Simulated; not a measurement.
# Ta4Te8Ga, PBE: a self-consistent calculation at fixed positions

Program: an electronic-structure code (development build), plane waves with its own PAW datasets. The cell is a slab in vacuum. It was generated, and needn't be a real material.

## Input

Lengths are in Å, energies in eV and positions fractional. Keys for the starting density, mixing and convergence are left out.

```yaml
crystal:
  lattice:
    - [7.44208, 0.0, 0.0]
    - [3.64829, -6.895349, 0.0]
    - [0.0, 0.0, 22.43904931]
  atoms:
    - { symbol: Ta, position: [0.634468, 0.638863, 0.38434778] }
    - { symbol: Ta, position: [0.605186, 0.223325, 0.37880393] }
    - { symbol: Ta, position: [0.848292, 0.827652, 0.553296] }
    - { symbol: Ta, position: [0.220722, 0.662712, 0.38929582] }
    - { symbol: Te, position: [0.010567, 0.989636, 0.47101131] }
    - { symbol: Te, position: [0.006753, 0.532271, 0.46835874] }
    - { symbol: Te, position: [0.159436, 0.141565, 0.62119607] }
    - { symbol: Te, position: [0.480408, 0.026077, 0.47106716] }
    - { symbol: Te, position: [0.619525, 0.696464, 0.6052993] }
    - { symbol: Te, position: [0.623784, 0.210166, 0.60856098] }
    - { symbol: Te, position: [0.487861, 0.51105, 0.47920174] }
    - { symbol: Te, position: [0.176406, 0.659631, 0.59907585] }
    - { symbol: Ga, position: [0.137642, 0.231834, 0.49883697] }
kpoints:
  mp_grid: { grid: [3, 3, 1], shift: [0.0, 0.0, 0.0] }
magnetization:
  spin_polarized: false
scf:
  occupations: { method: fermi_dirac, width: 0.0169 }
  lower_state_search: "off"
hamiltonian:
  pseudopotentials: { kind: paw }
  xc: pbe
efield:
  axis: 3
  dipole_correction: true
basis:
  ecutwfc: 420
```

## Result

- Free energy: -99338.2132 eV per cell, -7641.4010 eV per atom (its zero depends on the PAW datasets)
- Energy extrapolated to zero smearing: -99338.2043 eV per cell
- Valence electrons: 193
- k-points at the start of the run: 5
- Spin: not polarised

Electrons near each atom are the smooth valence density's integral over a sphere (radii in Å: Ta 1.40, Te 1.40, Ga 1.40). The spheres may overlap, only waves up to 11 Å⁻¹ are summed, and the values aren't ionic charges.

| Atom | Electrons |
|---|---|
| Ta 1 | 10.80 |
| Ta 2 | 10.71 |
| Ta 3 | 11.31 |
| Ta 4 | 10.94 |
| Te 5 | 14.19 |
| Te 6 | 14.41 |
| Te 7 | 13.89 |
| Te 8 | 14.18 |
| Te 9 | 14.05 |
| Te 10 | 13.94 |
| Te 11 | 14.13 |
| Te 12 | 14.23 |
| Ga 13 | 12.60 |

Long-wave Fourier components of the smooth valence density, as its integral over the cell times exp(-iG·r), in electrons:

| h k l | d, Å | Re | Im |
|---|---|---|---|
| 0 0 1 | 22.439 | -165 | 7.56 |
| 0 0 2 | 11.220 | 96.3 | -9.81 |
| 0 0 3 | 7.480 | -22.5 | 3.56 |
| 0 1 0 | 6.895 | -4.40 | 8.12 |
| 0 1 1 | 6.591 | 5.16 | 2.34 |
| 0 1 -1 | 6.591 | 0.54 | -16.6 |
| 1 0 0 | 6.578 | -6.42 | -5.18 |
| 1 1 0 | 6.520 | 3.58 | 9.34 |
| 1 0 1 | 6.312 | 4.53 | 12.5 |
| 1 0 -1 | 6.312 | -0.69 | -1.28 |
| 1 1 1 | 6.261 | 3.43 | -14.7 |
| 1 1 -1 | 6.261 | -4.37 | -2.01 |
| 0 1 2 | 5.875 | -0.39 | -9.45 |
| 0 1 -2 | 5.875 | 2.49 | 17.0 |

This state isn't known to be the ground state.
